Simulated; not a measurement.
# MnBi2Se4, r2SCAN: a self-consistent calculation at fixed positions

Program: an electronic-structure code (development build), plane waves with its own PAW datasets. The cell is a slab in vacuum. It was generated, and needn't be a real material.

## Input

Lengths are in Å, energies in eV and positions fractional. Keys for the starting density, mixing and convergence are left out.

```yaml
crystal:
  lattice:
    - [3.989543, 0.0, 0.0]
    - [1.593011, -12.682279, 0.0]
    - [0.0, 0.0, 19.81023567]
  atoms:
    - { symbol: Mn, position: [0.257082, 0.02399, 0.49177009] }
    - { symbol: Bi, position: [0.901329, 0.757557, 0.57092888] }
    - { symbol: Bi, position: [0.616918, 0.270145, 0.42907112] }
    - { symbol: Se, position: [0.406371, 0.626329, 0.52125817] }
    - { symbol: Se, position: [0.04805, 0.39582, 0.47454091] }
    - { symbol: Se, position: [0.699818, 0.156241, 0.54069184] }
    - { symbol: Se, position: [0.780071, 0.890642, 0.44415392] }
kpoints:
  mp_grid: { grid: [5, 2, 1], shift: [0.0, 0.5, 0.0] }
magnetization:
  spin_polarized: false
scf:
  occupations: { method: fermi_dirac }
  lower_state_search: "off"
hamiltonian:
  pseudopotentials: { kind: paw }
  xc: r2scan
efield:
  axis: 3
  dipole_correction: true
basis:
  ecutwfc: 500
```

## Result

- Free energy: -50635.4774 eV per cell, -7233.6396 eV per atom (its zero depends on the PAW datasets)
- Energy extrapolated to zero smearing: -50635.4012 eV per cell
- Valence electrons: 109
- k-points at the start of the run: 5
- Spin: not polarised

Electrons near each atom are the smooth valence density's integral over a sphere (radii in Å: Mn 1.40, Bi 1.40, Se 1.40). The spheres may overlap, only waves up to 11 Å⁻¹ are summed, and the values aren't ionic charges.

| Atom | Electrons |
|---|---|
| Mn 1 | 13.80 |
| Bi 2 | 12.66 |
| Bi 3 | 12.77 |
| Se 4 | 14.84 |
| Se 5 | 14.92 |
| Se 6 | 14.92 |
| Se 7 | 14.79 |

Long-wave Fourier components of the smooth valence density, as its integral over the cell times exp(-iG·r), in electrons:

| h k l | d, Å | Re | Im |
|---|---|---|---|
| 0 0 1 | 19.810 | -103 | -2.64 |
| 0 1 0 | 12.682 | 10.6 | -3.56 |
| 0 1 1 | 10.681 | -18.2 | 2.54 |
| 0 1 -1 | 10.681 | -1.62 | 4.83 |
| 0 0 2 | 9.905 | 86.5 | 4.69 |
| 0 1 2 | 7.806 | 21.8 | -1.90 |
| 0 1 -2 | 7.806 | -6.18 | -6.12 |
| 0 0 3 | 6.603 | -63.7 | -5.74 |
| 0 2 0 | 6.341 | -10.9 | 0.68 |
| 0 2 1 | 6.039 | 21.4 | -3.55 |
| 0 2 -1 | 6.039 | -4.63 | 4.03 |
| 0 1 3 | 5.857 | -20.6 | 1.61 |
| 0 1 -3 | 5.857 | 10.8 | 7.14 |
| 0 2 2 | 5.340 | -25.8 | 4.40 |

This state isn't known to be the ground state.
